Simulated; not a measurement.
# S4ClCu3, a composed functional: a self-consistent calculation at fixed positions

Program: an electronic-structure code (development build), plane waves with its own PAW datasets. The cell is a known structure type with other elements put in, then strained and with its atoms displaced. It was generated, and needn't be a real material.

## Input

Lengths are in Å, energies in eV and positions fractional. Keys for the starting density, mixing and convergence are left out.

```yaml
crystal:
  lattice:
    - [3.677317, 2.051764, 3.247329]
    - [-3.736726, 2.034086, 3.32122]
    - [-0.045014, -4.233586, 3.374809]
  atoms:
    - { symbol: S, position: [0.254034, 0.246934, 0.252317] }
    - { symbol: Cl, position: [0.604367, 0.62433, 0.557055] }
    - { symbol: Cu, position: [0.796713, 0.23188, 0.763306] }
    - { symbol: Cu, position: [0.776801, 0.758344, 0.226438] }
    - { symbol: Cu, position: [0.228083, 0.762661, 0.748276] }
    - { symbol: S, position: [0.980196, 0.451213, 0.014245] }
    - { symbol: S, position: [0.992681, 0.921899, 0.47115] }
    - { symbol: S, position: [0.468254, 0.967089, 0.029339] }
kpoints:
  mp_grid: { grid: [4, 4, 4], shift: [0.5, 0.0, 0.5] }
magnetization:
  spin_polarized: false
scf:
  occupations: { method: fermi_dirac, width: 0.0119 }
  lower_state_search: "off"
hamiltonian:
  pseudopotentials: { kind: paw }
  xc:
    exchange: { pbe: { weight: 1.0, kappa: 1.261, mu: 0.143 } }
    correlation: pbesol
basis:
  ecutwfc: 420
```

## Result

- Free energy: -24425.4884 eV per cell, -3053.1861 eV per atom (its zero depends on the PAW datasets)
- Energy extrapolated to zero smearing: -24425.4884 eV per cell
- Valence electrons: 88
- k-points at the start of the run: 32
- Spin: not polarised

Electrons near each atom are the smooth valence density's integral over a sphere (radii in Å: S 1.32, Cl 1.28, Cu 1.40). The spheres may overlap, only waves up to 11 Å⁻¹ are summed, and the values aren't ionic charges.

| Atom | Electrons |
|---|---|
| S 1 | 5.19 |
| Cl 2 | 6.43 |
| Cu 3 | 18.41 |
| Cu 4 | 19.28 |
| Cu 5 | 18.69 |
| S 6 | 5.41 |
| S 7 | 5.50 |
| S 8 | 5.34 |

Long-wave Fourier components of the smooth valence density, as its integral over the cell times exp(-iG·r), in electrons:

| h k l | d, Å | Re | Im |
|---|---|---|---|
| 0 0 1 | 5.377 | 3.05 | 12.8 |
| 0 1 0 | 5.370 | 4.55 | 18.5 |
| 1 0 0 | 5.300 | 10.3 | 15.2 |
| 0 1 1 | 3.987 | 11.7 | -4.17 |
| 1 0 1 | 3.913 | 12.4 | 3.49 |
| 1 1 0 | 3.841 | 9.93 | -3.94 |
| 1 -1 0 | 3.706 | -10.3 | 0.61 |
| 1 0 -1 | 3.650 | -10.9 | -1.80 |
| 0 1 -1 | 3.636 | -11.1 | -4.15 |
| 1 1 1 | 3.313 | -3.01 | 47.8 |
| 1 -1 -1 | 3.073 | -5.17 | 44.7 |
| 1 -1 1 | 3.031 | -14.4 | -41.6 |
| 1 1 -1 | 2.967 | -14.2 | -45.2 |
| 0 0 2 | 2.688 | -34.6 | -4.21 |

This state isn't known to be the ground state.
